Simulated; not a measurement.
# CuCl2Ca2O2, a composed functional: a self-consistent calculation at fixed positions

Program: an electronic-structure code (development build), plane waves with its own PAW datasets. The cell is strained, with displaced atoms. It was generated, and needn't be a real material.

## Input

Lengths are in Å, energies in eV and positions fractional. Keys for the starting density, mixing and convergence are left out.

```yaml
crystal:
  lattice:
    - [-0.001688, 3.769009, 0.000524]
    - [3.77087, -0.001688, 0.009802]
    - [1.865545, 1.882642, -7.348528]
  atoms:
    - { symbol: Cu, position: [0.525257, 0.556103, 0.013712] }
    - { symbol: Cl, position: [0.355831, 0.290159, 0.354658] }
    - { symbol: Cl, position: [0.66041, 0.661258, 0.612042] }
    - { symbol: Ca, position: [0.121123, 0.091801, 0.794764] }
    - { symbol: Ca, position: [0.886372, 0.923637, 0.211534] }
    - { symbol: O, position: [0.511989, 0.017047, 0.99193] }
    - { symbol: O, position: [0.985382, 0.452601, 0.01068] }
kpoints:
  mp_grid: { grid: [3, 3, 2], shift: [0, 0, 0] }
magnetization:
  spin_polarized: false
scf:
  occupations: { method: fermi_dirac, width: 0.0273 }
hamiltonian:
  pseudopotentials: { kind: paw }
  xc:
    exchange: pbe
    correlation: pbe
    exx: { coeff: 0.493, omega: 0.312 }
basis:
  ecutwfc: 420
```

## Result

The hybrid ran on the mesh above. Its free energy and density were then corrected to a 5×5×3 mesh, by adding the change that a PBE run showed between the two meshes.

- Free energy: -13563.8543 eV per cell, -1937.6935 eV per atom (its zero depends on the PAW datasets)
- Valence electrons: 65
- k-points at the start of the run: 10
- Spin: not polarised

Electrons near each atom are the smooth valence density's integral over a sphere (radii in Å: Cu 1.40, Cl 1.28, Ca 1.40, O 0.95). The spheres may overlap, only waves up to 11 Å⁻¹ are summed, and the values aren't ionic charges.

| Atom | Electrons |
|---|---|
| Cu 1 | 19.94 |
| Cl 2 | 6.36 |
| Cl 3 | 6.31 |
| Ca 4 | 8.46 |
| Ca 5 | 8.56 |
| O 6 | 5.85 |
| O 7 | 5.82 |

Long-wave Fourier components of the smooth valence density, as its integral over the cell times exp(-iG·r), in electrons:

| h k l | d, Å | Re | Im |
|---|---|---|---|
| 0 0 1 | 7.354 | 25.4 | -2.65 |
| 0 0 2 | 3.677 | 13.9 | -2.50 |
| 0 1 0 | 3.657 | -6.80 | 2.28 |
| 1 0 0 | 3.651 | -11.0 | 3.39 |
| 1 0 1 | 3.651 | -6.01 | 3.45 |
| 0 1 1 | 3.648 | -8.28 | 3.64 |
| 0 1 -1 | 2.997 | -9.99 | 1.90 |
| 1 0 -1 | 2.988 | -12.6 | 1.30 |
| 1 0 2 | 2.988 | -11.1 | 5.54 |
| 0 1 2 | 2.982 | -11.7 | 9.37 |
| 1 -1 0 | 2.667 | 20.7 | 2.48 |
| 1 1 1 | 2.664 | 18.9 | -8.30 |
| 1 -1 1 | 2.510 | 5.48 | 2.64 |
| 1 1 0 | 2.508 | 4.15 | -7.80 |

This state isn't known to be the ground state.
